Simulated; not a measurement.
# Ba2LaNbO6, r2SCAN: a self-consistent calculation at fixed positions

Program: an electronic-structure code (development build), plane waves with its own PAW datasets. The cell matches entry 7036923 of the Crystallography Open Database, at 1.049 times its volume per atom.

## Input

Lengths are in Å, energies in eV and positions fractional. Keys for the starting density, mixing and convergence are left out.

```yaml
crystal:
  lattice:
    - [5.32233674, 3.07785302, 0.0]
    - [5.32233674, -3.07785302, 0.0]
    - [3.54827868, 0.0, -4.99546091]
  atoms:
    - { symbol: Ba, position: [0.2524, 0.2524, 0.2498] }
    - { symbol: Ba, position: [0.7476, 0.7476, 0.7502] }
    - { symbol: La, position: [0.0, 0.0, 0.0] }
    - { symbol: Nb, position: [0.5, 0.5, 0.5] }
    - { symbol: O, position: [0.281, 0.281, 0.794] }
    - { symbol: O, position: [0.719, 0.719, 0.206] }
    - { symbol: O, position: [0.274, 0.758, 0.7003] }
    - { symbol: O, position: [0.242, 0.726, 0.2997] }
    - { symbol: O, position: [0.726, 0.242, 0.2997] }
    - { symbol: O, position: [0.758, 0.274, 0.7003] }
kpoints:
  mp_grid: { grid: [4, 4, 4], shift: [0.0, 0.0, 0.0] }
magnetization:
  spin_polarized: false
scf:
  occupations: { method: gaussian, width: 0.0261 }
  lower_state_search: "off"
hamiltonian:
  pseudopotentials: { kind: paw }
  xc: r2scan
basis:
  ecutwfc: 500
```

## Result

- Free energy: -26185.4511 eV per cell, -2618.5451 eV per atom (its zero depends on the PAW datasets)
- Energy extrapolated to zero smearing: -26185.4511 eV per cell
- Valence electrons: 80
- k-points at the start of the run: 24
- Spin: not polarised

Electrons near each atom are the smooth valence density's integral over a sphere (radii in Å: Ba 1.40, La 1.40, Nb 1.40, O 0.95). The spheres may overlap, only waves up to 11 Å⁻¹ are summed, and the values aren't ionic charges.

| Atom | Electrons |
|---|---|
| Ba 1 | 7.33 |
| Ba 2 | 7.33 |
| La 3 | 8.33 |
| Nb 4 | 12.04 |
| O 5 | 5.75 |
| O 6 | 5.75 |
| O 7 | 5.73 |
| O 8 | 5.73 |
| O 9 | 5.73 |
| O 10 | 5.73 |

Long-wave Fourier components of the smooth valence density, as its integral over the cell times exp(-iG·r), in electrons:

| h k l | d, Å | Re | Im |
|---|---|---|---|
| 0 1 0 | 5.021 | -5.88 | 0.00 |
| 1 0 0 | 5.021 | -5.88 | 0.00 |
| 1 1 1 | 5.016 | -11.5 | 0.00 |
| 0 0 1 | 4.995 | -6.21 | 0.00 |
| 0 1 1 | 4.343 | 13.9 | 0.00 |
| 1 0 1 | 4.343 | 13.9 | 0.00 |
| 1 1 0 | 4.339 | 15.3 | 0.00 |
| 1 -1 0 | 3.078 | 8.90 | 0.00 |
| 1 2 1 | 3.074 | 12.0 | 0.00 |
| 2 1 1 | 3.074 | 12.0 | 0.00 |
| 0 1 -1 | 3.065 | 9.14 | 0.00 |
| 1 0 -1 | 3.065 | 9.14 | 0.00 |
| 1 1 2 | 3.064 | 6.48 | 0.00 |
| 0 2 1 | 2.623 | -5.62 | 0.00 |

This state isn't known to be the ground state.
